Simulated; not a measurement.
# B4Te2, r2SCAN: a self-consistent calculation at fixed positions

Program: an electronic-structure code (development build), plane waves with its own PAW datasets. The cell is a known structure type with other elements put in, at an estimated volume. It was generated, and needn't be a real material.

## Input

Lengths are in Å, energies in eV and positions fractional. Keys for the starting density, mixing and convergence are left out.

```yaml
crystal:
  lattice:
    - [3.778112, 0.0, 0.0]
    - [0.0, 3.778112, 0.0]
    - [0.0, 0.0, 6.293178]
  atoms:
    - { symbol: B, position: [0.0, 0.0, 0.0] }
    - { symbol: B, position: [0.5, 0.5, 0.0] }
    - { symbol: B, position: [0.5, 0.0, 0.67] }
    - { symbol: B, position: [0.0, 0.5, 0.33] }
    - { symbol: Te, position: [0.5, 0.0, 0.265] }
    - { symbol: Te, position: [0.0, 0.5, 0.735] }
kpoints:
  mp_grid: { grid: [5, 5, 3], shift: [0.5, 0.5, 0.0] }
magnetization:
  spin_polarized: false
scf:
  occupations: { method: fermi_dirac }
  lower_state_search: "off"
hamiltonian:
  pseudopotentials: { kind: paw }
  xc: r2scan
basis:
  ecutwfc: 500
```

## Result

- Free energy: -14602.7219 eV per cell, -2433.7870 eV per atom (its zero depends on the PAW datasets)
- Energy extrapolated to zero smearing: -14602.6682 eV per cell
- Valence electrons: 44
- k-points at the start of the run: 12
- Spin: not polarised

Electrons near each atom are the smooth valence density's integral over a sphere (radii in Å: B 1.15, Te 1.40). The spheres may overlap, only waves up to 11 Å⁻¹ are summed, and the values aren't ionic charges.

| Atom | Electrons |
|---|---|
| B 1 | 2.37 |
| B 2 | 2.37 |
| B 3 | 2.29 |
| B 4 | 2.29 |
| Te 5 | 14.08 |
| Te 6 | 14.08 |

Long-wave Fourier components of the smooth valence density, as its integral over the cell times exp(-iG·r), in electrons:

| h k l | d, Å | Re | Im |
|---|---|---|---|
| 0 0 1 | 6.293 | -0.06 | 0.00 |
| 0 1 1 | 3.239 | 0.00 | -17.2 |
| 0 1 -1 | 3.239 | 0.00 | 17.2 |
| 1 0 1 | 3.239 | 0.00 | 17.2 |
| 1 0 -1 | 3.239 | 0.00 | -17.2 |
| 0 0 2 | 3.147 | -17.7 | 0.00 |
| 1 1 0 | 2.671 | -16.7 | 0.00 |
| 1 -1 0 | 2.671 | -16.7 | 0.00 |
| 1 1 1 | 2.459 | 3.87 | 0.00 |
| 1 1 -1 | 2.459 | 3.87 | 0.00 |
| 1 -1 1 | 2.459 | 3.87 | 0.00 |
| 1 -1 -1 | 2.459 | 3.87 | 0.00 |
| 0 1 2 | 2.418 | 0.00 | 1.47 |
| 0 1 -2 | 2.418 | 0.00 | -1.47 |

This state isn't known to be the ground state.
